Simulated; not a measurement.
# Eu3Al, PBE: a self-consistent calculation at fixed positions

Program: an electronic-structure code (development build), plane waves with its own PAW datasets. The cell is a known structure type with other elements put in, then strained and with its atoms displaced. It was generated, and needn't be a real material.

## Input

Lengths are in Å, energies in eV and positions fractional. Keys for the starting density, mixing and convergence are left out.

```yaml
crystal:
  lattice:
    - [5.000076, 0.013672, 0.043272]
    - [0.013672, 5.022366, -0.123969]
    - [0.043272, -0.123969, 4.890683]
  atoms:
    - { symbol: Eu, position: [0.009528, 0.52268, 0.48643] }
    - { symbol: Eu, position: [0.500562, 0.99485, 0.514202] }
    - { symbol: Eu, position: [0.510031, 0.491731, 0.01612] }
    - { symbol: Al, position: [0.991775, 0.969899, 0.002344] }
kpoints:
  mp_grid: { grid: [4, 4, 4], shift: [0.5, 0.5, 0.0] }
magnetization:
  spin_polarized: false
scf:
  occupations: { method: fermi_dirac }
  lower_state_search: "off"
hamiltonian:
  pseudopotentials: { kind: paw }
  xc: pbe
basis:
  ecutwfc: 420
```

## Result

- Free energy: -26817.6372 eV per cell, -6704.4093 eV per atom (its zero depends on the PAW datasets)
- Energy extrapolated to zero smearing: -26816.4351 eV per cell
- Valence electrons: 54
- k-points at the start of the run: 32
- Spin: not polarised

Electrons near each atom are the smooth valence density's integral over a sphere (radii in Å: Eu 1.40, Al 1.40). The spheres may overlap, only waves up to 11 Å⁻¹ are summed, and the values aren't ionic charges.

| Atom | Electrons |
|---|---|
| Eu 1 | 14.78 |
| Eu 2 | 14.77 |
| Eu 3 | 14.78 |
| Al 4 | 1.83 |

Long-wave Fourier components of the smooth valence density, as its integral over the cell times exp(-iG·r), in electrons:

| h k l | d, Å | Re | Im |
|---|---|---|---|
| 0 1 0 | 5.018 | -11.5 | 2.01 |
| 1 0 0 | 4.999 | -11.6 | 0.19 |
| 0 0 1 | 4.886 | -11.5 | -1.32 |
| 0 1 -1 | 3.591 | -10.2 | -5.34 |
| 1 1 0 | 3.552 | -9.82 | 1.99 |
| 1 -1 0 | 3.531 | -10.0 | -1.88 |
| 1 0 1 | 3.526 | -9.89 | 0.54 |
| 1 0 -1 | 3.464 | -9.81 | 2.12 |
| 0 1 1 | 3.416 | -9.80 | 0.67 |
| 1 -1 1 | 2.929 | 28.1 | -1.68 |
| 1 1 -1 | 2.905 | 27.8 | -0.60 |
| 1 1 1 | 2.842 | 27.5 | -2.56 |
| 1 -1 -1 | 2.799 | 27.2 | 0.29 |
| 0 2 0 | 2.509 | 23.9 | -0.87 |

This state isn't known to be the ground state.
